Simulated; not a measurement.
# Sb2B2O6, a composed functional: a self-consistent calculation at fixed positions

Program: an electronic-structure code (development build), plane waves with its own PAW datasets. The cell is a known structure type with other elements put in, then strained and with its atoms displaced. It was generated, and needn't be a real material.

## Input

Lengths are in Å, energies in eV and positions fractional. Keys for the starting density, mixing and convergence are left out.

```yaml
crystal:
  lattice:
    - [2.423954, 4.224273, -0.101336]
    - [-2.400322, 4.210629, -0.03969]
    - [-0.07171, -2.895943, 5.072756]
  atoms:
    - { symbol: Sb, position: [0.005087, 0.976852, 0.014482] }
    - { symbol: Sb, position: [0.503916, 0.489542, 0.486415] }
    - { symbol: B, position: [0.269569, 0.241585, 0.737734] }
    - { symbol: B, position: [0.751491, 0.766874, 0.26463] }
    - { symbol: O, position: [0.571179, 0.951347, 0.744437] }
    - { symbol: O, position: [0.251119, 0.563302, 0.715441] }
    - { symbol: O, position: [0.921406, 0.269949, 0.739163] }
    - { symbol: O, position: [0.469527, 0.02321, 0.208465] }
    - { symbol: O, position: [0.796856, 0.431512, 0.275226] }
    - { symbol: O, position: [0.074586, 0.749819, 0.277605] }
kpoints:
  mp_grid: { grid: [5, 5, 4], shift: [0.0, 0.5, 0.5] }
magnetization:
  spin_polarized: false
scf:
  occupations: { method: fermi_dirac }
  lower_state_search: "off"
hamiltonian:
  pseudopotentials: { kind: paw }
  xc: { exchange: slater, correlation: none }
basis:
  ecutwfc: 420
```

## Result

- Free energy: -15923.2021 eV per cell, -1592.3202 eV per atom (its zero depends on the PAW datasets)
- Energy extrapolated to zero smearing: -15923.1984 eV per cell
- Valence electrons: 72
- k-points at the start of the run: 50
- Spin: not polarised

Electrons near each atom are the smooth valence density's integral over a sphere (radii in Å: Sb 1.40, B 1.15, O 0.95). The spheres may overlap, only waves up to 11 Å⁻¹ are summed, and the values aren't ionic charges.

| Atom | Electrons |
|---|---|
| Sb 1 | 13.48 |
| Sb 2 | 13.80 |
| B 3 | 3.73 |
| B 4 | 4.54 |
| O 5 | 5.86 |
| O 6 | 5.75 |
| O 7 | 5.71 |
| O 8 | 5.93 |
| O 9 | 5.76 |
| O 10 | 5.88 |

Long-wave Fourier components of the smooth valence density, as its integral over the cell times exp(-iG·r), in electrons:

| h k l | d, Å | Re | Im |
|---|---|---|---|
| 0 0 1 | 5.022 | -2.45 | -1.86 |
| 1 1 -1 | 4.095 | -0.94 | 1.11 |
| 0 1 0 | 4.031 | 0.04 | 1.50 |
| 1 0 0 | 4.002 | 0.73 | 1.08 |
| 1 0 -1 | 3.727 | 13.0 | 1.04 |
| 0 1 -1 | 3.645 | 16.0 | 2.03 |
| 1 1 0 | 3.628 | 13.9 | 1.74 |
| 1 1 -2 | 2.857 | 20.0 | -0.83 |
| 0 1 1 | 2.805 | 24.2 | 0.42 |
| 1 0 1 | 2.751 | 17.9 | -1.48 |
| 0 0 2 | 2.511 | -8.70 | -1.85 |
| 1 0 -2 | 2.494 | 1.74 | -1.86 |
| 0 1 -2 | 2.438 | 0.65 | 4.45 |
| 2 1 -1 | 2.433 | 6.28 | 1.88 |

This state isn't known to be the ground state.
